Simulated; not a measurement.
# F6CdPt, PBE: a self-consistent calculation at fixed positions

Program: an electronic-structure code (development build), plane waves with its own PAW datasets. The cell is disordered. It was generated, and needn't be a real material.

## Input

Lengths are in Å, energies in eV and positions fractional. Keys for the starting density, mixing and convergence are left out.

```yaml
crystal:
  lattice:
    - [4.050373, 0.504796, -0.331306]
    - [-0.219544, 5.789019, -1.395254]
    - [0.253172, 0.356858, 5.17679]
  atoms:
    - { symbol: F, position: [0.6505, 0.63057, 0.730326] }
    - { symbol: F, position: [0.973708, 0.522314, 0.245812] }
    - { symbol: F, position: [0.903066, 0.295052, 0.906709] }
    - { symbol: F, position: [0.595604, 0.77644, 0.333374] }
    - { symbol: F, position: [0.502212, 0.961737, 0.700118] }
    - { symbol: F, position: [0.366679, 0.399119, 0.895929] }
    - { symbol: Cd, position: [0.517417, 0.263855, 0.370362] }
    - { symbol: Pt, position: [0.066185, 0.877507, 0.02828] }
kpoints:
  mp_grid: { grid: [5, 3, 4], shift: [0.5, 0.5, 0.0] }
magnetization:
  spin_polarized: false
scf:
  occupations: { method: fermi_dirac }
  lower_state_search: "off"
hamiltonian:
  pseudopotentials: { kind: paw }
  xc: pbe
basis:
  ecutwfc: 420
```

## Result

- Free energy: -25611.1533 eV per cell, -3201.3942 eV per atom (its zero depends on the PAW datasets)
- Energy extrapolated to zero smearing: -25610.9386 eV per cell
- Valence electrons: 80
- k-points at the start of the run: 31
- Spin: not polarised

Electrons near each atom are the smooth valence density's integral over a sphere (radii in Å: F 0.96, Cd 1.40, Pt 1.40). The spheres may overlap, only waves up to 11 Å⁻¹ are summed, and the values aren't ionic charges.

| Atom | Electrons |
|---|---|
| F 1 | 6.46 |
| F 2 | 6.50 |
| F 3 | 6.43 |
| F 4 | 6.45 |
| F 5 | 6.47 |
| F 6 | 6.44 |
| Cd 7 | 18.18 |
| Pt 8 | 16.15 |

Long-wave Fourier components of the smooth valence density, as the integral over the cell of the density times exp(-iG·r), in electrons:

| h k l | d, Å | Re | Im |
|---|---|---|---|
| 0 1 0 | 5.845 | -1.16 | -3.11 |
| 0 0 1 | 5.121 | 7.54 | -6.89 |
| 0 1 -1 | 4.216 | 7.20 | 6.13 |
| 1 0 0 | 4.074 | -11.1 | 4.76 |
| 0 1 1 | 3.568 | -1.11 | 9.14 |
| 1 1 0 | 3.510 | 0.07 | 7.49 |
| 1 0 -1 | 3.199 | 24.9 | -6.68 |
| 1 -1 0 | 3.196 | 2.18 | -15.7 |
| 1 0 1 | 3.177 | 25.0 | -9.82 |
| 1 1 -1 | 3.050 | 0.91 | -2.57 |
| 0 2 0 | 2.922 | -10.9 | 17.9 |
| 1 -1 1 | 2.822 | -7.09 | 4.23 |
| 1 1 1 | 2.762 | 24.6 | -2.16 |
| 0 2 -1 | 2.743 | 5.84 | 2.72 |

This state isn't known to be the ground state.
